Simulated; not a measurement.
# Co2, PBEsol: a self-consistent calculation at fixed positions

Program: an electronic-structure code (development build), plane waves with its own PAW datasets. The cell is a known structure type with other elements put in, at an estimated volume. It was generated, and needn't be a real material.

## Input

Lengths are in Å, energies in eV and positions fractional. Keys for the starting density, mixing and convergence are left out.

```yaml
crystal:
  lattice:
    - [2.56423741, 0.0, 0.0]
    - [0.0, 2.56423741, 0.0]
    - [0.0, 0.0, 3.62637932]
  atoms:
    - { symbol: Co, position: [0.0, 0.0, 0.0], spin: 2.32, spin_axis: [0.15366, 0.93411, -0.32223] }
    - { symbol: Co, position: [0.5, 0.5, 0.5], spin: 2.32, spin_axis: [-0.2684, -0.71413, -0.64651] }
kpoints:
  mp_grid: { grid: [7, 7, 5], shift: [0.0, 0.0, 0.0] }
magnetization:
  noncollinear: true
  spin_orbit: false
scf:
  occupations: { method: cold, width: 0.0986 }
hamiltonian:
  pseudopotentials: { kind: paw }
  xc: pbesol
basis:
  ecutwfc: 420
```

## Result

The moments were held by a constraint that the input above leaves out: spin_locking {"lock_directions": true}.

- Free energy: -10185.2341 eV per cell, -5092.6171 eV per atom (its zero depends on the PAW datasets)
- Energy extrapolated to zero smearing: -10185.2338 eV per cell
- Valence electrons: 34
- k-points at the start of the run: 30
- Spin: spinor wavefunctions
- Total spin moment of the cell: about (-0.1, 0.3, -1.3) μB

Electrons near each atom are the smooth valence density's integral over a sphere (radii in Å: Co 1.39). The spheres may overlap, only waves up to 11 Å⁻¹ are summed, and the values aren't ionic charges. The spin moments are the program's own, under a smooth weight round each atom that overlaps its neighbours', so an atom can show some of a neighbour's spin and they needn't add up to the total.

| Atom | Electrons | Spin moment (x, y, z), μB |
|---|---|---|
| Co 1 | 16.83 | 0.20, 1.22, -0.43 |
| Co 2 | 16.83 | -0.35, -0.93, -0.85 |

Long-wave Fourier components of the smooth valence density, as its integral over the cell times exp(-iG·r), in electrons:

| h k l | d, Å | Re | Im |
|---|---|---|---|
| 0 1 1 | 2.094 | 19.7 | 0.00 |
| 0 1 -1 | 2.094 | 19.7 | 0.00 |
| 1 0 1 | 2.094 | 19.7 | 0.00 |
| 1 0 -1 | 2.094 | 19.7 | 0.00 |
| 1 1 0 | 1.813 | 17.4 | 0.00 |
| 1 -1 0 | 1.813 | 17.4 | 0.00 |
| 0 0 2 | 1.813 | 17.4 | 0.00 |
| 0 2 0 | 1.282 | 11.4 | 0.00 |
| 2 0 0 | 1.282 | 11.4 | 0.00 |
| 1 1 2 | 1.282 | 11.3 | 0.00 |
| 1 1 -2 | 1.282 | 11.3 | 0.00 |
| 1 -1 2 | 1.282 | 11.3 | 0.00 |
| 1 -1 -2 | 1.282 | 11.3 | 0.00 |
| 1 2 1 | 1.093 | 8.46 | 0.00 |
